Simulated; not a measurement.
# Sn4CuS7, PBE: a self-consistent calculation at fixed positions

Program: an electronic-structure code (development build), plane waves with its own PAW datasets. The cell is a known structure type with other elements put in, then strained and with its atoms displaced. It was generated, and needn't be a real material.

## Input

Lengths are in Å, energies in eV and positions fractional. Keys for the starting density, mixing and convergence are left out.

```yaml
crystal:
  lattice:
    - [-0.004717, 3.905659, -0.022706]
    - [6.156001, -1.960503, -0.07445]
    - [3.023189, 0.061855, -11.113986]
  atoms:
    - { symbol: Sn, position: [0.110585, 0.226427, 0.097475] }
    - { symbol: Sn, position: [0.93407, 0.751828, 0.93054] }
    - { symbol: Sn, position: [0.34908, 0.689503, 0.346019] }
    - { symbol: Sn, position: [0.68498, 0.324668, 0.681566] }
    - { symbol: Cu, position: [0.978881, 0.994441, 0.526557] }
    - { symbol: S, position: [0.977788, 0.955821, 0.259214] }
    - { symbol: S, position: [0.049775, 0.080459, 0.695471] }
    - { symbol: S, position: [0.266695, 0.499027, 0.887447] }
    - { symbol: S, position: [0.717728, 0.471248, 0.124327] }
    - { symbol: S, position: [0.36098, 0.728269, 0.532593] }
    - { symbol: S, position: [0.672403, 0.307482, 0.45689] }
    - { symbol: S, position: [0.538981, 0.986756, 0.998382] }
kpoints:
  mp_grid: { grid: [5, 3, 2], shift: [0.0, 0.5, 0.5] }
magnetization:
  spin_polarized: false
scf:
  occupations: { method: fermi_dirac }
  lower_state_search: "off"
hamiltonian:
  pseudopotentials: { kind: paw }
  xc: pbe
basis:
  ecutwfc: 420
```

## Result

- Free energy: -37036.8354 eV per cell, -3086.4029 eV per atom (its zero depends on the PAW datasets)
- Energy extrapolated to zero smearing: -37036.7355 eV per cell
- Valence electrons: 117
- k-points at the start of the run: 15
- Spin: not polarised

Electrons near each atom are the smooth valence density's integral over a sphere (radii in Å: Sn 1.40, Cu 1.40, S 1.32). The spheres may overlap, only waves up to 11 Å⁻¹ are summed, and the values aren't ionic charges.

| Atom | Electrons |
|---|---|
| Sn 1 | 12.48 |
| Sn 2 | 12.21 |
| Sn 3 | 12.33 |
| Sn 4 | 12.23 |
| Cu 5 | 18.45 |
| S 6 | 5.61 |
| S 7 | 5.51 |
| S 8 | 5.31 |
| S 9 | 5.41 |
| S 10 | 5.43 |
| S 11 | 5.16 |
| S 12 | 5.28 |

Long-wave Fourier components of the smooth valence density, as its integral over the cell times exp(-iG·r), in electrons:

| h k l | d, Å | Re | Im |
|---|---|---|---|
| 0 0 1 | 11.070 | -7.76 | 1.28 |
| 0 1 1 | 5.943 | -5.07 | -0.46 |
| 0 1 0 | 5.915 | 11.4 | -0.10 |
| 0 0 2 | 5.535 | 21.7 | -7.48 |
| 0 1 2 | 4.748 | -17.2 | -1.51 |
| 0 1 -1 | 4.705 | -19.1 | -1.74 |
| 1 -1 0 | 3.715 | 14.8 | 1.21 |
| 1 0 0 | 3.703 | 20.6 | 1.51 |
| 0 0 3 | 3.690 | 1.93 | 4.48 |
| 1 0 1 | 3.619 | -10.9 | 0.96 |
| 0 1 3 | 3.610 | -34.5 | 13.8 |
| 1 -1 -1 | 3.605 | -13.7 | -3.55 |
| 0 1 -2 | 3.579 | 43.4 | 14.9 |
| 1 -1 1 | 3.444 | 11.8 | -5.34 |

This state isn't known to be the ground state.
